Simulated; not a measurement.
# LaRbO2, a composed functional: a self-consistent calculation at fixed positions

Program: an electronic-structure code (development build), plane waves with its own PAW datasets. The cell is strained, with displaced atoms. It was generated, and needn't be a real material.

## Input

Lengths are in Å, energies in eV and positions fractional. Keys for the starting density, mixing and convergence are left out.

```yaml
crystal:
  lattice:
    - [3.714694, 0.007297, 0.000867]
    - [-1.851027, 3.18559, 0.013024]
    - [-0.002695, -2.098948, 6.389452]
  atoms:
    - { symbol: La, position: [0.458602, 0.02773, 0.499655] }
    - { symbol: Rb, position: [0.050051, 0.078238, 0.013146] }
    - { symbol: O, position: [0.289674, 0.468463, 0.670132] }
    - { symbol: O, position: [0.785755, 0.559134, 0.381235] }
kpoints:
  mp_grid: { grid: [3, 4, 2], shift: [0, 0, 0] }
magnetization:
  spin_polarized: false
scf:
  occupations: { method: fermi_dirac }
hamiltonian:
  pseudopotentials: { kind: paw }
  xc:
    exchange: hjs_pbesol
    correlation: pbesol
    exx: { coeff: 0.285, omega: 0.198 }
basis:
  ecutwfc: 420
```

## Result

The hybrid ran on the mesh above. Its free energy and density were then corrected to a 6×6×3 mesh, by adding the change that a PBEsol run showed between the two meshes.

- Free energy: -10559.1816 eV per cell, -2639.7954 eV per atom (its zero depends on the PAW datasets)
- Valence electrons: 32
- k-points at the start of the run: 14
- Spin: not polarised

Electrons near each atom are the smooth valence density's integral over a sphere (radii in Å: La 1.40, Rb 1.40, O 0.95). The spheres may overlap, only waves up to 11 Å⁻¹ are summed, and the values aren't ionic charges.

| Atom | Electrons |
|---|---|
| La 1 | 8.68 |
| Rb 2 | 7.48 |
| O 3 | 5.73 |
| O 4 | 5.80 |

Long-wave Fourier components of the smooth valence density, as the integral over the cell of the density times exp(-iG·r), in electrons:

| h k l | d, Å | Re | Im |
|---|---|---|---|
| 0 0 1 | 6.398 | -8.47 | 0.59 |
| 0 0 2 | 3.199 | 6.64 | 0.09 |
| 1 0 0 | 3.174 | -0.19 | -2.50 |
| 1 -1 0 | 3.163 | 3.12 | -1.48 |
| 0 1 -1 | 3.142 | 3.24 | -0.75 |
| 1 0 -1 | 3.045 | 0.88 | 0.64 |
| 1 -1 1 | 3.036 | -0.30 | 4.83 |
| 0 1 0 | 3.034 | -1.10 | -1.93 |
| 1 0 1 | 2.677 | 12.8 | -3.16 |
| 1 -1 -1 | 2.670 | 11.4 | 2.32 |
| 0 1 -2 | 2.646 | 10.7 | -0.66 |
| 0 1 1 | 2.463 | 5.94 | -2.76 |
| 1 0 -2 | 2.459 | 7.87 | -0.47 |
| 1 -1 2 | 2.455 | 6.45 | -4.15 |

This state isn't known to be the ground state.
